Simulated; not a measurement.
# Y2B6Au2, r2SCAN: a self-consistent calculation at fixed positions

Program: an electronic-structure code (development build), plane waves with its own PAW datasets. The cell is a known structure type with other elements put in, at an estimated volume. It was generated, and needn't be a real material.

## Input

Lengths are in Å, energies in eV and positions fractional. Keys for the starting density, mixing and convergence are left out.

```yaml
crystal:
  lattice:
    - [5.362401, 0.0, 0.0]
    - [-2.681201, 4.643979, 0.0]
    - [0.0, 0.0, 5.375061]
  atoms:
    - { symbol: "Y", position: [0.3333, 0.6667, 0.25] }
    - { symbol: "Y", position: [0.6666, 0.3333, 0.75] }
    - { symbol: B, position: [0.774, 0.548, 0.25] }
    - { symbol: B, position: [0.226, 0.774, 0.75] }
    - { symbol: B, position: [0.452, 0.226, 0.25] }
    - { symbol: B, position: [0.226, 0.452, 0.75] }
    - { symbol: B, position: [0.774, 0.226, 0.25] }
    - { symbol: B, position: [0.548, 0.774, 0.75] }
    - { symbol: Au, position: [0.0, 0.0, 0.0] }
    - { symbol: Au, position: [0.0, 0.0, 0.5] }
kpoints:
  mp_grid: { grid: [4, 4, 4], shift: [0.0, 0.0, 0.5] }
magnetization:
  spin_polarized: false
scf:
  occupations: { method: fermi_dirac, width: 0.0718 }
  lower_state_search: "off"
hamiltonian:
  pseudopotentials: { kind: paw }
  xc: r2scan
basis:
  ecutwfc: 500
```

## Result

- Free energy: -34987.8560 eV per cell, -3498.7856 eV per atom (its zero depends on the PAW datasets)
- Energy extrapolated to zero smearing: -34987.8370 eV per cell
- Valence electrons: 78
- k-points at the start of the run: 14
- Spin: not polarised

Electrons near each atom are the smooth valence density's integral over a sphere (radii in Å: Y 1.40, B 1.15, Au 1.40). The spheres may overlap, only waves up to 11 Å⁻¹ are summed, and the values aren't ionic charges.

| Atom | Electrons |
|---|---|
| Y 1 | 8.86 |
| Y 2 | 8.86 |
| B 3 | 2.96 |
| B 4 | 2.96 |
| B 5 | 2.96 |
| B 6 | 2.96 |
| B 7 | 2.96 |
| B 8 | 2.96 |
| Au 9 | 18.00 |
| Au 10 | 18.00 |

Long-wave Fourier components of the smooth valence density, as its integral over the cell times exp(-iG·r), in electrons:

| h k l | d, Å | Re | Im |
|---|---|---|---|
| 0 1 0 | 4.644 | 20.0 | 0.00 |
| 1 -1 0 | 4.644 | 20.0 | 0.00 |
| 1 0 0 | 4.644 | 20.0 | 0.00 |
| 0 1 1 | 3.514 | 4.88 | 0.00 |
| 0 1 -1 | 3.514 | -4.88 | 0.00 |
| 1 0 1 | 3.514 | -4.88 | 0.00 |
| 1 0 -1 | 3.514 | 4.88 | 0.00 |
| 1 -1 1 | 3.514 | 4.88 | 0.00 |
| 1 -1 -1 | 3.514 | -4.88 | 0.00 |
| 0 0 2 | 2.688 | 4.98 | 0.00 |
| 1 1 0 | 2.681 | 30.3 | 0.00 |
| 1 -2 0 | 2.681 | 30.3 | 0.00 |
| 2 -1 0 | 2.681 | 30.3 | 0.01 |
| 0 1 2 | 2.326 | 22.6 | 0.00 |

This state isn't known to be the ground state.
